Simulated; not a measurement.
# InHo, PBE: a self-consistent calculation at fixed positions

Program: an electronic-structure code (development build), plane waves with its own PAW datasets. The cell is a known structure type with other elements put in, then strained and with its atoms displaced. It was generated, and needn't be a real material.

## Input

Lengths are in Å, energies in eV and positions fractional. Keys for the starting density, mixing and convergence are left out.

```yaml
crystal:
  lattice:
    - [3.657993, 0.073864, -0.021198]
    - [0.073864, 3.592583, 0.035904]
    - [-0.021198, 0.035904, 3.738293]
  atoms:
    - { symbol: In, position: [0.510327, 0.49598, 0.510635] }
    - { symbol: Ho, position: [0.002995, 0.98932, 0.997119] }
kpoints:
  mp_grid: { grid: [5, 5, 5], shift: [0.5, 0.0, 0.5] }
magnetization:
  spin_polarized: false
scf:
  occupations: { method: fermi_dirac }
  lower_state_search: "off"
hamiltonian:
  pseudopotentials: { kind: paw }
  xc: pbe
basis:
  ecutwfc: 420
```

## Result

- Free energy: -16915.7853 eV per cell, -8457.8926 eV per atom (its zero depends on the PAW datasets)
- Energy extrapolated to zero smearing: -16915.4500 eV per cell
- Valence electrons: 34
- k-points at the start of the run: 63
- Spin: not polarised

Electrons near each atom are the smooth valence density's integral over a sphere (radii in Å: In 1.40, Ho 1.40). The spheres may overlap, only waves up to 11 Å⁻¹ are summed, and the values aren't ionic charges.

| Atom | Electrons |
|---|---|
| In 1 | 11.61 |
| Ho 2 | 19.02 |

Long-wave Fourier components of the smooth valence density, as its integral over the cell times exp(-iG·r), in electrons:

| h k l | d, Å | Re | Im |
|---|---|---|---|
| 0 0 1 | 3.737 | 6.49 | 0.89 |
| 1 0 0 | 3.655 | 6.45 | 0.29 |
| 0 1 0 | 3.590 | 6.35 | 0.80 |
| 1 0 -1 | 2.629 | 18.9 | -0.44 |
| 1 1 0 | 2.615 | 18.9 | 0.33 |
| 0 1 1 | 2.615 | 18.8 | 0.77 |
| 1 0 1 | 2.598 | 18.7 | -0.87 |
| 0 1 -1 | 2.564 | 18.5 | 1.19 |
| 1 -1 0 | 2.510 | 18.1 | -1.59 |
| 1 1 1 | 2.149 | 5.16 | 1.24 |
| 1 1 -1 | 2.137 | 5.13 | 0.17 |
| 1 -1 -1 | 2.106 | 5.02 | -0.93 |
| 1 -1 1 | 2.063 | 5.03 | 0.09 |
| 0 0 2 | 1.869 | 12.9 | -0.25 |

This state isn't known to be the ground state.
